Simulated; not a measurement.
# Ag12Te8Rb4, a composed functional: a self-consistent calculation at fixed positions

Program: an electronic-structure code (development build), plane waves with its own PAW datasets. The cell is a crystal's, with a point defect. It was generated, and needn't be a real material.

## Input

Lengths are in Å, energies in eV and positions fractional. Keys for the starting density, mixing and convergence are left out.

```yaml
crystal:
  lattice:
    - [-0.136268, 9.173548, -0.11894]
    - [8.77385, -2.422852, 0.103369]
    - [3.502571, 0.055701, -8.655477]
  atoms:
    - { symbol: Ag, position: [0.349196, 0.395528, 0.533896] }
    - { symbol: Ag, position: [0.83783, 0.367124, 0.546406] }
    - { symbol: Ag, position: [0.170434, 0.602561, 0.468609] }
    - { symbol: Ag, position: [0.641826, 0.618949, 0.468434] }
    - { symbol: Ag, position: [0.26428, 0.032437, 0.771136] }
    - { symbol: Te, position: [0.780826, 0.042199, 0.770403] }
    - { symbol: Te, position: [0.249568, 0.950173, 0.205197] }
    - { symbol: Te, position: [0.733654, 0.966662, 0.207814] }
    - { symbol: Te, position: [0.119318, 0.422801, 0.277566] }
    - { symbol: Te, position: [0.598863, 0.399849, 0.28469] }
    - { symbol: Te, position: [0.399362, 0.60646, 0.702992] }
    - { symbol: Te, position: [0.902497, 0.601607, 0.700033] }
    - { symbol: Ag, position: [0.023933, 0.133613, 0.608515] }
    - { symbol: Ag, position: [0.525616, 0.116839, 0.590429] }
    - { symbol: Ag, position: [0.478596, 0.8545, 0.42863] }
    - { symbol: Ag, position: [0.971222, 0.889935, 0.398561] }
    - { symbol: Rb, position: [0.063788, 0.256379, 0.958049] }
    - { symbol: Rb, position: [0.580634, 0.293498, 0.931539] }
    - { symbol: Rb, position: [0.456694, 0.754434, 0.027701] }
    - { symbol: Rb, position: [0.922664, 0.726827, 0.06299] }
    - { symbol: Ag, position: [0.307553, 0.187901, 0.37335] }
    - { symbol: Te, position: [0.79287, 0.190524, 0.393121] }
    - { symbol: Ag, position: [0.196314, 0.804113, 0.618382] }
    - { symbol: Ag, position: [0.694359, 0.828862, 0.604268] }
kpoints:
  mp_grid: { grid: [2, 3, 2], shift: [0.0, 0.0, 0.0] }
magnetization:
  spin_polarized: false
scf:
  occupations: { method: fermi_dirac }
  lower_state_search: "off"
hamiltonian:
  pseudopotentials: { kind: paw }
  xc:
    exchange: { pbe: { weight: 1.0, kappa: 0.569, mu: 0.1729 } }
    correlation: pbesol
basis:
  ecutwfc: 420
```

## Result

- Free energy: -159228.7134 eV per cell, -6634.5297 eV per atom (its zero depends on the PAW datasets)
- Energy extrapolated to zero smearing: -159228.5669 eV per cell
- Valence electrons: 392
- k-points at the start of the run: 8
- Spin: not polarised

Electrons near each atom are the smooth valence density's integral over a sphere (radii in Å: Ag 1.40, Te 1.40, Rb 1.40). The spheres may overlap, only waves up to 11 Å⁻¹ are summed, and the values aren't ionic charges.

| Atom | Electrons |
|---|---|
| Ag 1 | 18.01 |
| Ag 2 | 18.16 |
| Ag 3 | 18.04 |
| Ag 4 | 18.02 |
| Ag 5 | 17.97 |
| Te 6 | 14.24 |
| Te 7 | 14.06 |
| Te 8 | 14.12 |
| Te 9 | 14.08 |
| Te 10 | 14.11 |
| Te 11 | 14.15 |
| Te 12 | 14.09 |
| Ag 13 | 18.12 |
| Ag 14 | 18.03 |
| Ag 15 | 18.12 |
| Ag 16 | 17.94 |
| Rb 17 | 7.45 |
| Rb 18 | 7.45 |
| Rb 19 | 7.46 |
| Rb 20 | 7.45 |
| Ag 21 | 17.99 |
| Te 22 | 14.19 |
| Ag 23 | 18.06 |
| Ag 24 | 18.14 |

Long-wave Fourier components of the smooth valence density, as its integral over the cell times exp(-iG·r), in electrons:

| h k l | d, Å | Re | Im |
|---|---|---|---|
| 1 0 0 | 8.740 | -8.01 | -5.56 |
| 0 0 1 | 8.683 | -154 | 9.51 |
| 0 1 0 | 8.125 | 31.5 | 4.14 |
| 0 1 1 | 7.456 | 0.45 | 3.40 |
| 1 -1 0 | 7.129 | 0.37 | 8.09 |
| 1 0 1 | 6.577 | 8.14 | 4.87 |
| 1 -1 -1 | 6.232 | 2.12 | -4.49 |
| 1 0 -1 | 5.813 | 8.39 | -2.32 |
| 1 1 1 | 5.241 | 8.20 | 1.34 |
| 1 1 0 | 5.213 | 4.13 | -1.70 |
| 0 1 -1 | 5.074 | 20.0 | -11.1 |
| 1 -1 1 | 4.992 | -0.46 | -16.1 |
| 0 1 2 | 4.595 | -7.55 | 2.67 |
| 2 -1 0 | 4.455 | -35.7 | 3.41 |

This state isn't known to be the ground state.
